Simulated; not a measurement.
# O2Na5SNi, PBE +U: a self-consistent calculation at fixed positions

Program: an electronic-structure code (development build), plane waves with its own PAW datasets. The cell is strained, with displaced atoms. It was generated, and needn't be a real material.

## Input

Lengths are in Å, energies in eV and positions fractional. Keys for the starting density, mixing and convergence are left out.

```yaml
crystal:
  lattice:
    - [4.622876, 0.004462, -0.022123]
    - [0.004462, 4.529028, -0.015973]
    - [-0.03931, -0.028381, 8.088386]
  atoms:
    - { symbol: O, position: [0.990597, 0.005643, 0.21938] }
    - { symbol: O, position: [0.995339, 0.007947, 0.790041] }
    - { symbol: Na, position: [0.979943, 0.517281, 0.26112] }
    - { symbol: Na, position: [0.49856, 0.003587, 0.250804] }
    - { symbol: Na, position: [0.012214, 0.496296, 0.742911] }
    - { symbol: Na, position: [0.503124, 0.005692, 0.748613] }
    - { symbol: S, position: [0.476139, 0.495577, 0.508563] }
    - { symbol: Na, position: [0.003923, 0.994867, 0.508935] }
    - { symbol: Ni, position: [0.994068, 0.991979, 0.998662] }
kpoints:
  mp_grid: { grid: [4, 4, 3], shift: [0.0, 0.5, 0.5] }
magnetization:
  spin_polarized: true
scf:
  occupations: { method: gaussian, width: 0.0156 }
hamiltonian:
  pseudopotentials: { kind: paw }
  xc: pbe
  hubbard:
    projectors: all-electron-ortho-atomic
    sites: [{ species: Ni, l: d, u_eff: 5.6 }, { species: S, l: p, u_eff: 0.0 }]
    v: [{ species: [Ni, S], l: [d, p], v: 0.33, r_cut: 6.091 }]
basis:
  ecutwfc: 420
```

## Result

- Free energy: -15311.6546 eV per cell, -1701.2950 eV per atom (its zero depends on the PAW datasets)
- Energy extrapolated to zero smearing: -15311.6546 eV per cell
- Valence electrons: 81
- k-points at the start of the run: 24
- Spin: collinear
- Total spin moment of the cell: about 1.0 μB

Electrons near each atom are the smooth valence density's integral over a sphere (radii in Å: O 0.95, Na 1.40, S 1.32, Ni 1.38). The spheres may overlap, only waves up to 11 Å⁻¹ are summed, and the values aren't ionic charges. The spin moments are the program's own, from other spheres that don't overlap.

| Atom | Electrons | Spin moment, μB |
|---|---|---|
| O 1 | 5.68 | 0.03 |
| O 2 | 5.75 | 0.04 |
| Na 3 | 8.39 | 0.00 |
| Na 4 | 8.37 | 0.00 |
| Na 5 | 8.40 | 0.00 |
| Na 6 | 8.37 | 0.00 |
| S 7 | 5.25 | 0.00 |
| Na 8 | 8.36 | 0.00 |
| Ni 9 | 18.48 | 0.86 |

Long-wave Fourier components of the smooth valence density, as its integral over the cell times exp(-iG·r), in electrons:

| h k l | d, Å | Re | Im |
|---|---|---|---|
| 0 0 1 | 8.088 | 4.71 | 0.85 |
| 1 0 0 | 4.623 | 30.0 | 0.66 |
| 0 1 0 | 4.529 | 30.0 | 0.65 |
| 0 0 2 | 4.044 | -12.5 | -0.11 |
| 1 0 -1 | 4.030 | 11.9 | 1.13 |
| 1 0 1 | 3.997 | 14.8 | 1.71 |
| 0 1 -1 | 3.963 | 13.7 | 0.32 |
| 0 1 1 | 3.940 | 15.9 | 0.68 |
| 1 1 0 | 3.238 | 5.89 | 2.55 |
| 1 -1 0 | 3.232 | 6.15 | -0.60 |
| 1 0 -2 | 3.058 | 9.56 | -1.49 |
| 1 0 2 | 3.029 | 9.17 | -0.18 |
| 0 1 -2 | 3.027 | 9.15 | 1.14 |
| 1 1 -1 | 3.018 | 7.59 | 0.06 |

This state isn't known to be the ground state.
